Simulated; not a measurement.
# Bi4Ag4Eu4, r2SCAN: a self-consistent calculation at fixed positions

Program: an electronic-structure code (development build), plane waves with its own PAW datasets. The cell is strained, with displaced atoms. It was generated, and needn't be a real material.

## Input

Lengths are in Å, energies in eV and positions fractional. Keys for the starting density, mixing and convergence are left out.

```yaml
crystal:
  lattice:
    - [6.997139, 3.916279, -0.044255]
    - [-2.440229, 4.103079, 0.017613]
    - [-0.051624, 0.004135, 7.841037]
  atoms:
    - { symbol: Bi, position: [0.16702, 0.501505, 0.261693] }
    - { symbol: Bi, position: [0.660474, 0.994712, 0.241651] }
    - { symbol: Bi, position: [0.323598, 0.993944, 0.740899] }
    - { symbol: Bi, position: [0.825689, 0.49365, 0.745306] }
    - { symbol: Ag, position: [0.161729, 0.488724, 0.7425] }
    - { symbol: Ag, position: [0.682949, 0.972308, 0.732463] }
    - { symbol: Ag, position: [0.319245, 0.017001, 0.260994] }
    - { symbol: Ag, position: [0.835472, 0.48681, 0.251308] }
    - { symbol: Eu, position: [0.989854, 0.998258, 0.009795] }
    - { symbol: Eu, position: [0.488664, 0.508432, 0.99756] }
    - { symbol: Eu, position: [0.006108, 0.025425, 0.496881] }
    - { symbol: Eu, position: [0.496753, 0.506245, 0.522794] }
kpoints:
  mp_grid: { grid: [3, 4, 3], shift: [0.5, 0.0, 0.0] }
magnetization:
  spin_polarized: false
scf:
  occupations: { method: fermi_dirac }
  lower_state_search: standard
hamiltonian:
  pseudopotentials: { kind: paw }
  xc: r2scan
basis:
  ecutwfc: 500
```

## Result

- Free energy: -115157.3703 eV per cell, -9596.4475 eV per atom (its zero depends on the PAW datasets)
- Energy extrapolated to zero smearing: -115157.0644 eV per cell
- Valence electrons: 204
- k-points at the start of the run: 19
- Spin: not polarised

Electrons near each atom are the smooth valence density's integral over a sphere (radii in Å: Bi 1.40, Ag 1.40, Eu 1.40). The spheres may overlap, only waves up to 11 Å⁻¹ are summed, and the values aren't ionic charges.

| Atom | Electrons |
|---|---|
| Bi 1 | 13.16 |
| Bi 2 | 13.10 |
| Bi 3 | 13.12 |
| Bi 4 | 13.16 |
| Ag 5 | 18.27 |
| Ag 6 | 18.28 |
| Ag 7 | 18.27 |
| Ag 8 | 18.24 |
| Eu 9 | 14.75 |
| Eu 10 | 14.74 |
| Eu 11 | 14.79 |
| Eu 12 | 14.78 |

Long-wave Fourier components of the smooth valence density, as its integral over the cell times exp(-iG·r), in electrons:

| h k l | d, Å | Re | Im |
|---|---|---|---|
| 1 0 0 | 8.015 | 3.39 | -1.12 |
| 0 0 1 | 7.840 | -5.51 | 1.12 |
| 1 0 -1 | 5.635 | 1.76 | 4.57 |
| 1 0 1 | 5.575 | -1.85 | -0.02 |
| 0 1 0 | 4.772 | -0.36 | -1.67 |
| 1 -1 0 | 4.149 | 3.04 | 5.58 |
| 0 1 1 | 4.090 | -4.83 | -1.00 |
| 0 1 -1 | 4.063 | 3.23 | 5.23 |
| 1 1 0 | 4.054 | -3.42 | -4.49 |
| 2 0 0 | 4.008 | -7.80 | 1.23 |
| 0 0 2 | 3.920 | -52.3 | -7.66 |
| 1 -1 -1 | 3.685 | 20.0 | -4.63 |
| 1 -1 1 | 3.649 | -16.7 | 3.44 |
| 1 1 1 | 3.602 | -12.2 | 3.34 |

This state isn't known to be the ground state.
